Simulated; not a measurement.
# Te2Cl2S6Cu6, r2SCAN: a self-consistent calculation at fixed positions

Program: an electronic-structure code (development build), plane waves with its own PAW datasets. The cell is a slab in vacuum. It was generated, and needn't be a real material.

## Input

Lengths are in Å, energies in eV and positions fractional. Keys for the starting density, mixing and convergence are left out.

```yaml
crystal:
  lattice:
    - [7.12003, 0.0, 0.0]
    - [0.001445, -5.415558, 0.0]
    - [0.0, 0.0, 23.62965379]
  atoms:
    - { symbol: Te, position: [0.8208, 0.305171, 0.4556092] }
    - { symbol: Te, position: [0.379221, 0.460423, 0.63043359] }
    - { symbol: Cl, position: [0.368666, 0.628305, 0.39827026] }
    - { symbol: Cl, position: [0.869876, 0.745821, 0.57759341] }
    - { symbol: S, position: [0.864789, 0.503904, 0.37561807] }
    - { symbol: S, position: [0.420816, 0.608713, 0.5348262] }
    - { symbol: S, position: [0.132228, 0.037042, 0.45206613] }
    - { symbol: S, position: [0.597939, 0.136199, 0.60913342] }
    - { symbol: S, position: [0.563878, 0.994946, 0.46611636] }
    - { symbol: S, position: [0.130061, 0.123794, 0.60815996] }
    - { symbol: Cu, position: [0.398947, 0.256563, 0.44935204] }
    - { symbol: Cu, position: [0.882717, 0.334931, 0.6402825] }
    - { symbol: Cu, position: [0.083575, 0.741935, 0.3597175] }
    - { symbol: Cu, position: [0.646005, 0.889445, 0.55032348] }
    - { symbol: Cu, position: [0.646512, 0.807934, 0.37182777] }
    - { symbol: Cu, position: [0.148435, 0.874453, 0.52838284] }
kpoints:
  mp_grid: { grid: [3, 4, 1], shift: [0.5, 0.5, 0.0] }
magnetization:
  spin_polarized: false
scf:
  occupations: { method: fermi_dirac }
  lower_state_search: "off"
hamiltonian:
  pseudopotentials: { kind: paw }
  xc: r2scan
efield:
  axis: 3
  dipole_correction: true
basis:
  ecutwfc: 500
```

## Result

- Free energy: -61375.2169 eV per cell, -3835.9511 eV per atom (its zero depends on the PAW datasets)
- Energy extrapolated to zero smearing: -61375.1864 eV per cell
- Valence electrons: 196
- k-points at the start of the run: 6
- Spin: not polarised

Electrons near each atom are the smooth valence density's integral over a sphere (radii in Å: Te 1.40, Cl 1.28, S 1.32, Cu 1.40). The spheres may overlap, only waves up to 11 Å⁻¹ are summed, and the values aren't ionic charges.

| Atom | Electrons |
|---|---|
| Te 1 | 14.16 |
| Te 2 | 14.04 |
| Cl 3 | 6.35 |
| Cl 4 | 6.61 |
| S 5 | 5.74 |
| S 6 | 5.41 |
| S 7 | 5.55 |
| S 8 | 5.68 |
| S 9 | 5.93 |
| S 10 | 5.29 |
| Cu 11 | 19.13 |
| Cu 12 | 18.33 |
| Cu 13 | 18.55 |
| Cu 14 | 19.96 |
| Cu 15 | 18.41 |
| Cu 16 | 18.90 |

Long-wave Fourier components of the smooth valence density, as its integral over the cell times exp(-iG·r), in electrons:

| h k l | d, Å | Re | Im |
|---|---|---|---|
| 0 0 1 | 23.630 | -160 | -2.38 |
| 0 0 2 | 11.815 | 74.7 | 3.52 |
| 0 0 3 | 7.877 | 8.61 | -2.54 |
| 1 0 0 | 7.120 | -3.86 | 8.41 |
| 1 0 1 | 6.817 | 4.96 | -4.50 |
| 1 0 -1 | 6.817 | 9.56 | -5.67 |
| 1 0 2 | 6.098 | -10.2 | -5.59 |
| 1 0 -2 | 6.098 | -17.3 | -0.11 |
| 0 0 4 | 5.907 | -46.7 | -0.42 |
| 0 1 0 | 5.416 | 7.42 | 13.9 |
| 1 0 3 | 5.282 | 11.8 | 16.8 |
| 1 0 -3 | 5.282 | 19.2 | 4.53 |
| 0 1 1 | 5.279 | 14.6 | -15.0 |
| 0 1 -1 | 5.279 | -40.3 | -4.53 |

This state isn't known to be the ground state.
